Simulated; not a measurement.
# Sc4Co6Si2, PBE: a self-consistent calculation at fixed positions

Program: an electronic-structure code (development build), plane waves with its own PAW datasets. The cell is disordered. It was generated, and needn't be a real material.

## Input

Lengths are in Å, energies in eV and positions fractional. Keys for the starting density, mixing and convergence are left out.

```yaml
crystal:
  lattice:
    - [5.415903, -0.332446, -0.182149]
    - [0.646637, 5.692281, -0.031088]
    - [1.534303, -0.333912, 5.973719]
  atoms:
    - { symbol: Sc, position: [0.640342, 0.542936, 0.198389] }
    - { symbol: Sc, position: [0.85003, 0.070675, 0.105155] }
    - { symbol: Sc, position: [0.205792, 0.0251, 0.688651] }
    - { symbol: Sc, position: [0.035651, 0.534586, 0.682364] }
    - { symbol: Co, position: [0.031455, 0.735483, 0.30842] }
    - { symbol: Co, position: [0.392752, 0.952602, 0.26604] }
    - { symbol: Co, position: [0.719455, 0.248663, 0.522915] }
    - { symbol: Co, position: [0.448542, 0.210128, 0.966383] }
    - { symbol: Co, position: [0.721158, 0.91847, 0.742739] }
    - { symbol: Co, position: [0.137305, 0.332677, 0.283568] }
    - { symbol: Si, position: [0.345891, 0.703299, 0.965195] }
    - { symbol: Si, position: [0.489455, 0.653365, 0.607501] }
kpoints:
  mp_grid: { grid: [4, 3, 3], shift: [0.5, 0.5, 0.5] }
magnetization:
  spin_polarized: false
scf:
  occupations: { method: fermi_dirac }
  lower_state_search: "off"
hamiltonian:
  pseudopotentials: { kind: paw }
  xc: pbe
basis:
  ecutwfc: 420
```

## Result

- Free energy: -40570.1700 eV per cell, -3380.8475 eV per atom (its zero depends on the PAW datasets)
- Energy extrapolated to zero smearing: -40569.8936 eV per cell
- Valence electrons: 154
- k-points at the start of the run: 18
- Spin: not polarised

Electrons near each atom are the smooth valence density's integral over a sphere (radii in Å: Sc 1.40, Co 1.39, Si 1.40). The spheres may overlap, only waves up to 11 Å⁻¹ are summed, and the values aren't ionic charges.

| Atom | Electrons |
|---|---|
| Sc 1 | 9.80 |
| Sc 2 | 9.82 |
| Sc 3 | 9.82 |
| Sc 4 | 9.73 |
| Co 5 | 16.71 |
| Co 6 | 16.84 |
| Co 7 | 16.54 |
| Co 8 | 16.71 |
| Co 9 | 16.89 |
| Co 10 | 16.71 |
| Si 11 | 3.68 |
| Si 12 | 3.79 |

Long-wave Fourier components of the smooth valence density, as its integral over the cell times exp(-iG·r), in electrons:

| h k l | d, Å | Re | Im |
|---|---|---|---|
| 0 0 1 | 6.021 | -7.90 | -19.3 |
| 0 1 0 | 5.716 | 20.4 | -12.3 |
| 1 0 0 | 5.288 | -0.71 | 2.24 |
| 1 0 1 | 4.496 | -36.9 | -13.5 |
| 0 1 -1 | 4.238 | 6.12 | -14.4 |
| 0 1 1 | 4.059 | 8.42 | 5.71 |
| 1 1 0 | 4.004 | -16.3 | 15.6 |
| 1 -1 0 | 3.770 | -17.5 | -9.32 |
| 1 0 -1 | 3.599 | 1.32 | 1.68 |
| 1 1 1 | 3.566 | -21.8 | 7.77 |
| 1 -1 1 | 3.502 | 9.89 | 2.59 |
| 1 1 -1 | 3.142 | 5.21 | 6.44 |
| 0 0 2 | 3.011 | -33.3 | -3.22 |
| 1 -1 -1 | 2.958 | 25.8 | -6.89 |

This state isn't known to be the ground state.
